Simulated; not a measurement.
# B3Pt9Li3, PBEsol: a self-consistent calculation at fixed positions

Program: an electronic-structure code (development build), plane waves with its own PAW datasets. The cell is a slab in vacuum. It was generated, and needn't be a real material.

## Input

Lengths are in Å, energies in eV and positions fractional. Keys for the starting density, mixing and convergence are left out.

```yaml
crystal:
  lattice:
    - [9.05068, 0.0, 0.0]
    - [4.332677, 7.601533, 0.0]
    - [0.0, 0.0, 18.733265]
  atoms:
    - { symbol: B, position: [0.977702, 0.009693, 0.45373831] }
    - { symbol: B, position: [0.303254, 0.327902, 0.52387995] }
    - { symbol: B, position: [0.659205, 0.646663, 0.53396058] }
    - { symbol: Pt, position: [0.47408, 0.372847, 0.4615527] }
    - { symbol: Pt, position: [0.339309, 0.152394, 0.46293806] }
    - { symbol: Pt, position: [0.160606, 0.515482, 0.46242626] }
    - { symbol: Pt, position: [0.846083, 0.670476, 0.46303628] }
    - { symbol: Pt, position: [0.4948, 0.828263, 0.46205597] }
    - { symbol: Pt, position: [0.649732, 0.505928, 0.45677805] }
    - { symbol: Li, position: [0.334453, 0.63536, 0.53707475] }
    - { symbol: Li, position: [0.679272, 0.985491, 0.54167432] }
    - { symbol: Li, position: [0.969123, 0.336143, 0.52833434] }
    - { symbol: Pt, position: [0.831064, 0.176823, 0.54626169] }
    - { symbol: Pt, position: [0.159686, 0.002452, 0.54387589] }
    - { symbol: Pt, position: [0.999374, 0.796067, 0.5314113] }
kpoints:
  mp_grid: { grid: [3, 3, 1], shift: [0.5, 0.0, 0.0] }
magnetization:
  spin_polarized: false
scf:
  occupations: { method: gaussian, width: 0.02 }
  lower_state_search: "off"
hamiltonian:
  pseudopotentials: { kind: paw }
  xc: pbesol
efield:
  axis: 3
  dipole_correction: true
  amplitude: 0.153
basis:
  ecutwfc: 420
```

## Result

- Free energy: -112507.6977 eV per cell, -7500.5132 eV per atom (its zero depends on the PAW datasets)
- Energy extrapolated to zero smearing: -112507.6950 eV per cell
- Valence electrons: 180
- k-points at the start of the run: 5
- Spin: not polarised

Electrons near each atom are the smooth valence density's integral over a sphere (radii in Å: B 1.15, Pt 1.40, Li 1.40). The spheres may overlap, only waves up to 11 Å⁻¹ are summed, and the values aren't ionic charges.

| Atom | Electrons |
|---|---|
| B 1 | 2.29 |
| B 2 | 3.56 |
| B 3 | 2.94 |
| Pt 4 | 17.17 |
| Pt 5 | 17.23 |
| Pt 6 | 17.37 |
| Pt 7 | 17.05 |
| Pt 8 | 17.13 |
| Pt 9 | 17.28 |
| Li 10 | 2.80 |
| Li 11 | 2.61 |
| Li 12 | 2.88 |
| Pt 13 | 16.89 |
| Pt 14 | 16.82 |
| Pt 15 | 17.02 |

Long-wave Fourier components of the smooth valence density, as the integral over the cell of the density times exp(-iG·r), in electrons:

| h k l | d, Å | Re | Im |
|---|---|---|---|
| 0 0 1 | 18.733 | -172 | -10.1 |
| 0 0 2 | 9.367 | 150 | 18.8 |
| 1 0 0 | 7.863 | 0.91 | -2.92 |
| 1 1 0 | 7.690 | 1.25 | 1.52 |
| 0 1 0 | 7.601 | -7.08 | 6.34 |
| 1 0 1 | 7.250 | -1.92 | 17.8 |
| 1 0 -1 | 7.250 | 0.21 | -11.8 |
| 1 1 1 | 7.114 | 0.04 | 11.2 |
| 1 1 -1 | 7.114 | -1.46 | -14.9 |
| 0 1 1 | 7.044 | 9.26 | 8.56 |
| 0 1 -1 | 7.044 | 4.70 | -21.3 |
| 0 0 3 | 6.244 | -117 | -25.1 |
| 1 0 2 | 6.022 | 2.74 | -30.9 |
| 1 0 -2 | 6.022 | -1.26 | 24.2 |

This state isn't known to be the ground state.
